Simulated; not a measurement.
# Mg2H4, PBE: a self-consistent calculation at fixed positions

Program: an electronic-structure code (development build), plane waves with its own PAW datasets. The cell is strained, with displaced atoms. It was generated, and needn't be a real material.

## Input

Lengths are in Å, energies in eV and positions fractional. Keys for the starting density, mixing and convergence are left out.

```yaml
crystal:
  lattice:
    - [4.490396, -0.020191, -0.018323]
    - [-0.020191, 4.695908, -0.01085]
    - [-0.012132, -0.007184, 3.019982]
  atoms:
    - { symbol: Mg, position: [0.023634, 0.988925, 0.973435] }
    - { symbol: Mg, position: [0.488121, 0.46323, 0.498254] }
    - { symbol: H, position: [0.298744, 0.295421, 0.004511] }
    - { symbol: H, position: [0.192866, 0.821292, 0.52794] }
    - { symbol: H, position: [0.688564, 0.713241, 0.910688] }
    - { symbol: H, position: [0.826945, 0.212234, 0.457453] }
kpoints:
  mp_grid: { grid: [4, 4, 6], shift: [0.0, 0.0, 0.5] }
magnetization:
  spin_polarized: false
scf:
  occupations: { method: fermi_dirac }
  lower_state_search: "off"
hamiltonian:
  pseudopotentials: { kind: paw }
  xc: pbe
basis:
  ecutwfc: 420
```

## Result

- Free energy: -3911.8614 eV per cell, -651.9769 eV per atom (its zero depends on the PAW datasets)
- Energy extrapolated to zero smearing: -3911.8614 eV per cell
- Valence electrons: 24
- k-points at the start of the run: 48
- Spin: not polarised

Electrons near each atom are the smooth valence density's integral over a sphere (radii in Å: Mg 1.40, H 0.66). The spheres may overlap, only waves up to 11 Å⁻¹ are summed, and the values aren't ionic charges.

| Atom | Electrons |
|---|---|
| Mg 1 | 9.10 |
| Mg 2 | 9.00 |
| H 3 | 0.72 |
| H 4 | 0.70 |
| H 5 | 0.67 |
| H 6 | 0.68 |

Long-wave Fourier components of the smooth valence density, as its integral over the cell times exp(-iG·r), in electrons:

| h k l | d, Å | Re | Im |
|---|---|---|---|
| 0 1 0 | 4.696 | 0.37 | -1.35 |
| 1 0 0 | 4.490 | 0.08 | -1.85 |
| 1 -1 0 | 3.260 | 14.8 | -2.69 |
| 1 1 0 | 3.231 | 14.5 | 1.31 |
| 0 0 1 | 3.020 | -0.18 | 1.46 |
| 0 1 -1 | 2.546 | 12.8 | 0.78 |
| 0 1 1 | 2.534 | 11.2 | 2.93 |
| 1 0 -1 | 2.515 | 11.8 | -1.52 |
| 1 0 1 | 2.497 | 11.9 | 0.41 |
| 0 2 0 | 2.348 | 9.90 | 3.99 |
| 2 0 0 | 2.245 | 10.4 | -0.88 |
| 1 -1 -1 | 2.218 | 1.43 | -1.50 |
| 1 1 -1 | 2.216 | -2.14 | -2.77 |
| 1 -1 1 | 2.212 | 2.13 | 1.04 |

This state isn't known to be the ground state.
